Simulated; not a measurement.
# Bi2IO3SLu, a composed functional: a self-consistent calculation at fixed positions

Program: an electronic-structure code (development build), plane waves with its own PAW datasets. The cell is a crystal's, with a point defect. It was generated, and needn't be a real material.

## Input

Lengths are in Å, energies in eV and positions fractional. Keys for the starting density, mixing and convergence are left out.

```yaml
crystal:
  lattice:
    - [3.971962, -0.065804, -0.002811]
    - [-0.065804, 3.935442, -0.004886]
    - [-0.006929, -0.012047, 9.765686]
  atoms:
    - { symbol: Bi, position: [0.523991, 0.560182, 0.75514] }
    - { symbol: Bi, position: [0.506788, 0.511786, 0.25337] }
    - { symbol: I, position: [0.946802, 0.961566, 0.518683] }
    - { symbol: O, position: [0.531965, 0.018217, 0.842338] }
    - { symbol: O, position: [0.960023, 0.542299, 0.863576] }
    - { symbol: O, position: [0.451155, 0.000134, 0.140506] }
    - { symbol: S, position: [0.999079, 0.492869, 0.166832] }
    - { symbol: Lu, position: [0.988576, 0.990587, 0.003962] }
kpoints:
  mp_grid: { grid: [3, 3, 1], shift: [0, 0, 0] }
magnetization:
  spin_polarized: false
scf:
  occupations: { method: fermi_dirac }
hamiltonian:
  pseudopotentials: { kind: paw }
  xc:
    exchange: pbe
    correlation: pbe
    exx: { coeff: 0.379, omega: 0.117 }
basis:
  ecutwfc: 420
```

## Result

The hybrid ran on the mesh above. Its free energy and density were then corrected to a 5×5×2 mesh, by adding the change that a PBE run showed between the two meshes.

- Free energy: -49661.4196 eV per cell, -6207.6775 eV per atom (its zero depends on the PAW datasets)
- Valence electrons: 96
- k-points at the start of the run: 5
- Spin: not polarised

Electrons near each atom are the smooth valence density's integral over a sphere (radii in Å: Bi 1.40, I 1.40, O 0.95, S 1.32, Lu 1.40). The spheres may overlap, only waves up to 11 Å⁻¹ are summed, and the values aren't ionic charges.

| Atom | Electrons |
|---|---|
| Bi 1 | 12.93 |
| Bi 2 | 13.25 |
| I 3 | 15.14 |
| O 4 | 5.81 |
| O 5 | 5.79 |
| O 6 | 5.76 |
| S 7 | 6.25 |
| Lu 8 | 22.91 |

Long-wave Fourier components of the smooth valence density, as its integral over the cell times exp(-iG·r), in electrons:

| h k l | d, Å | Re | Im |
|---|---|---|---|
| 0 0 1 | 9.766 | 21.5 | 1.32 |
| 0 0 2 | 4.883 | 5.69 | -1.82 |
| 1 0 0 | 3.970 | 10.4 | 8.17 |
| 0 1 0 | 3.934 | 14.0 | 9.05 |
| 1 0 -1 | 3.680 | 11.5 | -3.06 |
| 1 0 1 | 3.676 | 2.79 | -0.91 |
| 0 1 -1 | 3.652 | 12.3 | -2.34 |
| 0 1 1 | 3.646 | 4.94 | 0.10 |
| 0 0 3 | 3.255 | -8.57 | 3.49 |
| 1 0 -2 | 3.083 | 46.1 | 4.69 |
| 1 0 2 | 3.078 | 40.9 | 0.95 |
| 0 1 -2 | 3.067 | 42.3 | 6.34 |
| 0 1 2 | 3.060 | 41.4 | -6.27 |
| 1 -1 0 | 2.842 | 25.8 | -0.06 |

This state isn't known to be the ground state.
